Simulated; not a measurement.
# ClI2NLi6, PBE: a self-consistent calculation at fixed positions

Program: an electronic-structure code (development build), plane waves with its own PAW datasets. The cell is a slab in vacuum. It was generated, and needn't be a real material.

## Input

Lengths are in Å, energies in eV and positions fractional. Keys for the starting density, mixing and convergence are left out.

```yaml
crystal:
  lattice:
    - [6.474157, 0.0, 0.0]
    - [-0.201878, -9.063247, 0.0]
    - [0.0, 0.0, 17.25010961]
  atoms:
    - { symbol: Cl, position: [0.564076, 0.588008, 0.56008254] }
    - { symbol: I, position: [0.072737, 0.335297, 0.55976421] }
    - { symbol: I, position: [0.074085, 0.836221, 0.55696593] }
    - { symbol: "N", position: [0.567614, 0.084348, 0.55852213] }
    - { symbol: Li, position: [0.268087, 0.587795, 0.43632997] }
    - { symbol: Li, position: [0.890342, 0.578353, 0.44126946] }
    - { symbol: Li, position: [0.410275, 0.084483, 0.48867444] }
    - { symbol: Li, position: [0.762147, 0.08344, 0.4885363] }
    - { symbol: Li, position: [0.567237, 0.268949, 0.56367003] }
    - { symbol: Li, position: [0.575455, 0.900561, 0.55603677] }
kpoints:
  mp_grid: { grid: [3, 2, 1], shift: [0.5, 0.0, 0.0] }
magnetization:
  spin_polarized: false
scf:
  occupations: { method: fermi_dirac }
hamiltonian:
  pseudopotentials: { kind: paw }
  xc: pbe
basis:
  ecutwfc: 420
```

## Result

- Free energy: -17719.9014 eV per cell, -1771.9901 eV per atom (its zero depends on the PAW datasets)
- Energy extrapolated to zero smearing: -17719.8073 eV per cell
- Valence electrons: 64
- k-points at the start of the run: 4
- Spin: not polarised

Electrons near each atom are the smooth valence density's integral over a sphere (radii in Å: Cl 1.28, I 1.40, N 1.02, Li 1.40). The spheres may overlap, only waves up to 11 Å⁻¹ are summed, and the values aren't ionic charges.

| Atom | Electrons |
|---|---|
| Cl 1 | 6.14 |
| I 2 | 15.04 |
| I 3 | 15.04 |
| N 4 | 4.87 |
| Li 5 | 2.27 |
| Li 6 | 2.27 |
| Li 7 | 3.86 |
| Li 8 | 3.29 |
| Li 9 | 3.43 |
| Li 10 | 3.49 |

Long-wave Fourier components of the smooth valence density, as its integral over the cell times exp(-iG·r), in electrons:

| h k l | d, Å | Re | Im |
|---|---|---|---|
| 0 0 1 | 17.250 | -58.9 | 16.3 |
| 0 1 0 | 9.063 | 0.79 | -0.32 |
| 0 0 2 | 8.625 | 45.3 | -28.7 |
| 0 1 1 | 8.023 | -0.04 | 1.77 |
| 0 1 -1 | 8.023 | -2.32 | -0.98 |
| 1 0 0 | 6.473 | 12.0 | -6.52 |
| 0 1 2 | 6.248 | 0.17 | -3.11 |
| 0 1 -2 | 6.248 | 4.10 | 1.92 |
| 1 0 1 | 6.060 | -8.90 | 9.61 |
| 1 0 -1 | 6.060 | -12.9 | 2.16 |
| 0 0 3 | 5.750 | -27.1 | 34.9 |
| 1 -1 0 | 5.324 | -4.98 | 0.18 |
| 1 1 0 | 5.213 | -2.41 | 4.04 |
| 1 0 2 | 5.177 | 4.32 | -10.8 |

This state isn't known to be the ground state.
